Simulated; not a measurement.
# Ru4, PBE with spin-orbit coupling: a self-consistent calculation at fixed positions

Program: an electronic-structure code (development build), plane waves with its own PAW datasets. The cell is strained, with displaced atoms. It was generated, and needn't be a real material.

## Input

Lengths are in Å, energies in eV and positions fractional. Keys for the starting density, mixing and convergence are left out.

```yaml
crystal:
  lattice:
    - [3.922037, 2.269019, 0.027469]
    - [-1.359396, 2.359173, 0.081135]
    - [1.238857, 2.437838, 4.290856]
  atoms:
    - { symbol: Ru, position: [0.005992, 0.338758, 0.304252], spin: 2, spin_axis: [0.24348, 0.47912, 0.8433] }
    - { symbol: Ru, position: [0.567381, 0.894896, 0.229371], spin: 2, spin_axis: [0.24348, 0.47912, 0.8433] }
    - { symbol: Ru, position: [0.468689, 0.128403, 0.783755], spin: 2, spin_axis: [0.24348, 0.47912, 0.8433] }
    - { symbol: Ru, position: [0.996071, 0.555102, 0.732356], spin: 2, spin_axis: [0.24348, 0.47912, 0.8433] }
kpoints:
  mp_grid: { grid: [5, 7, 4], shift: [0.5, 0.5, 0.5] }
magnetization:
  noncollinear: true
  spin_orbit: true
scf:
  occupations: { method: fermi_dirac }
hamiltonian:
  pseudopotentials: { kind: paw_fr }
  xc: pbe
basis:
  ecutwfc: 420
```

## Result

- Free energy: -23519.7537 eV per cell, -5879.9384 eV per atom (its zero depends on the PAW datasets)
- Energy extrapolated to zero smearing: -23519.7025 eV per cell
- Valence electrons: 64
- k-points at the start of the run: 140
- Spin: spinor wavefunctions, with every site's spin moment under 0.01 μB

Electrons near each atom are the smooth valence density's integral over a sphere (radii in Å: Ru 1.40). The spheres may overlap, only waves up to 11 Å⁻¹ are summed, and the values aren't ionic charges.

| Atom | Electrons |
|---|---|
| Ru 1 | 15.70 |
| Ru 2 | 15.63 |
| Ru 3 | 15.63 |
| Ru 4 | 15.74 |

Long-wave Fourier components of the smooth valence density, as its integral over the cell times exp(-iG·r), in electrons:

| h k l | d, Å | Re | Im |
|---|---|---|---|
| 0 0 1 | 4.231 | -1.29 | 0.45 |
| 1 0 1 | 4.014 | -2.75 | 0.22 |
| 1 0 0 | 3.975 | 1.26 | 2.40 |
| 0 1 1 | 2.635 | 5.99 | -3.13 |
| 0 1 0 | 2.545 | 0.09 | -5.04 |
| 1 0 2 | 2.407 | 1.84 | 0.19 |
| 1 0 -1 | 2.382 | -9.79 | 0.19 |
| 1 1 1 | 2.333 | -13.7 | 0.58 |
| 1 -1 0 | 2.330 | -17.7 | 3.95 |
| 2 0 1 | 2.265 | -9.72 | 2.12 |
| 0 0 2 | 2.115 | -22.7 | 3.54 |
| 1 1 2 | 2.094 | 20.7 | -1.19 |
| 1 -1 -1 | 2.081 | -17.0 | 1.26 |
| 0 1 2 | 2.019 | 5.85 | 2.02 |

This state isn't known to be the ground state.
